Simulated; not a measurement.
# Ho2Au2Ge2, PBE: a self-consistent calculation at fixed positions

Program: an electronic-structure code (development build), plane waves with its own PAW datasets. The cell is strained, with displaced atoms. It was generated, and needn't be a real material.

## Input

Lengths are in Å, energies in eV and positions fractional. Keys for the starting density, mixing and convergence are left out.

```yaml
crystal:
  lattice:
    - [4.447462, -0.00991, -0.002299]
    - [-2.232313, 3.80874, -0.005133]
    - [-0.003778, -0.011921, 7.276586]
  atoms:
    - { symbol: Ho, position: [0.001772, 0.994944, 0.957947] }
    - { symbol: Ho, position: [0.035841, 0.004909, 0.455706] }
    - { symbol: Au, position: [0.39541, 0.706719, 0.269233] }
    - { symbol: Au, position: [0.665127, 0.313955, 0.742884] }
    - { symbol: Ge, position: [0.319678, 0.608914, 0.662656] }
    - { symbol: Ge, position: [0.656542, 0.355961, 0.137869] }
kpoints:
  mp_grid: { grid: [5, 5, 3], shift: [0.5, 0.0, 0.0] }
magnetization:
  spin_polarized: false
scf:
  occupations: { method: fermi_dirac }
  lower_state_search: "off"
hamiltonian:
  pseudopotentials: { kind: paw }
  xc: pbe
basis:
  ecutwfc: 420
```

## Result

- Free energy: -57526.5982 eV per cell, -9587.7664 eV per atom (its zero depends on the PAW datasets)
- Energy extrapolated to zero smearing: -57525.9104 eV per cell
- Valence electrons: 108
- k-points at the start of the run: 38
- Spin: not polarised

Electrons near each atom are the smooth valence density's integral over a sphere (radii in Å: Ho 1.40, Au 1.40, Ge 1.40). The spheres may overlap, only waves up to 11 Å⁻¹ are summed, and the values aren't ionic charges.

| Atom | Electrons |
|---|---|
| Ho 1 | 19.01 |
| Ho 2 | 19.03 |
| Au 3 | 18.01 |
| Au 4 | 18.03 |
| Ge 5 | 13.12 |
| Ge 6 | 13.08 |

Long-wave Fourier components of the smooth valence density, as its integral over the cell times exp(-iG·r), in electrons:

| h k l | d, Å | Re | Im |
|---|---|---|---|
| 0 0 1 | 7.277 | -1.17 | 1.02 |
| 1 -1 0 | 3.847 | 11.3 | -1.78 |
| 1 0 0 | 3.832 | 2.01 | -0.97 |
| 0 1 0 | 3.804 | 6.78 | -1.08 |
| 0 0 2 | 3.638 | -7.05 | -2.30 |
| 1 -1 1 | 3.402 | 6.10 | -13.2 |
| 1 -1 -1 | 3.400 | -5.17 | -7.86 |
| 1 0 -1 | 3.394 | 5.77 | 9.83 |
| 1 0 1 | 3.387 | -4.70 | 18.1 |
| 0 1 -1 | 3.376 | -11.5 | -4.97 |
| 0 1 1 | 3.366 | 12.9 | -12.5 |
| 1 -1 2 | 2.644 | 30.1 | 10.9 |
| 1 -1 -2 | 2.642 | 34.4 | -23.0 |
| 1 0 -2 | 2.642 | 32.6 | -22.1 |

This state isn't known to be the ground state.
